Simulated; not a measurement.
# Co2O6Sr2, r2SCAN: a self-consistent calculation at fixed positions

Program: an electronic-structure code (development build), plane waves with its own PAW datasets. The cell is a known structure type with other elements put in, at an estimated volume. It was generated, and needn't be a real material.

## Input

Lengths are in Å, energies in eV and positions fractional. Keys for the starting density, mixing and convergence are left out.

```yaml
crystal:
  lattice:
    - [3.77625849, 0.0, 0.0]
    - [0.0, 3.77625849, 0.0]
    - [0.0, 0.0, 7.55251698]
  atoms:
    - { symbol: Co, position: [0.0, 0.0, 0.0], spin: 5.0 }
    - { symbol: Co, position: [0.0, 0.0, 0.5], spin: 5.0 }
    - { symbol: O, position: [0.5, 0.0, 0.0] }
    - { symbol: O, position: [0.5, 0.0, 0.5] }
    - { symbol: O, position: [0.0, 0.5, 0.0] }
    - { symbol: O, position: [0.0, 0.5, 0.5] }
    - { symbol: O, position: [0.0, 0.0, 0.25] }
    - { symbol: O, position: [0.0, 0.0, 0.75] }
    - { symbol: Sr, position: [0.5, 0.5, 0.25] }
    - { symbol: Sr, position: [0.5, 0.5, 0.75] }
kpoints:
  mp_grid: { grid: [5, 5, 3], shift: [0.5, 0.5, 0.5] }
magnetization:
  spin_polarized: true
scf:
  occupations: { method: fermi_dirac, width: 0.0483 }
hamiltonian:
  pseudopotentials: { kind: paw }
  xc: r2scan
basis:
  ecutwfc: 500
```

## Result

- Free energy: -20788.7389 eV per cell, -2078.8739 eV per atom (its zero depends on the PAW datasets)
- Energy extrapolated to zero smearing: -20788.7198 eV per cell
- Valence electrons: 90
- k-points at the start of the run: 38 (the crystal's symmetry wasn't imposed)
- Spin: collinear
- Total spin moment of the cell: about 5.7 μB

Electrons near each atom are the smooth valence density's integral over a sphere (radii in Å: Co 1.39, O 0.95, Sr 1.40). The spheres may overlap, only waves up to 11 Å⁻¹ are summed, and the values aren't ionic charges. The spin moments are the program's own, from other spheres that don't overlap.

| Atom | Electrons | Spin moment, μB |
|---|---|---|
| Co 1 | 17.88 | 2.17 |
| Co 2 | 17.88 | 2.17 |
| O 3 | 5.71 | 0.17 |
| O 4 | 5.71 | 0.17 |
| O 5 | 5.71 | 0.17 |
| O 6 | 5.71 | 0.17 |
| O 7 | 5.71 | 0.15 |
| O 8 | 5.71 | 0.15 |
| Sr 9 | 8.10 | 0.01 |
| Sr 10 | 8.10 | 0.01 |

Long-wave Fourier components of the smooth valence density, as its integral over the cell times exp(-iG·r), in electrons:

| h k l | d, Å | Re | Im |
|---|---|---|---|
| 0 0 2 | 3.776 | 25.4 | 0.00 |
| 0 1 0 | 3.776 | 25.4 | 0.00 |
| 1 0 0 | 3.776 | 25.4 | 0.00 |
| 0 1 2 | 2.670 | 22.8 | 0.00 |
| 0 1 -2 | 2.670 | 22.8 | 0.00 |
| 1 0 2 | 2.670 | 22.8 | 0.00 |
| 1 0 -2 | 2.670 | 22.8 | 0.00 |
| 1 1 0 | 2.670 | 22.8 | 0.00 |
| 1 -1 0 | 2.670 | 22.8 | 0.00 |
| 1 1 1 | 2.518 | -0.04 | 0.00 |
| 1 1 -1 | 2.518 | -0.04 | 0.00 |
| 1 -1 1 | 2.518 | 0.04 | 0.00 |
| 1 -1 -1 | 2.518 | 0.04 | 0.00 |
| 1 1 2 | 2.180 | -5.68 | 0.00 |

This state isn't known to be the ground state.
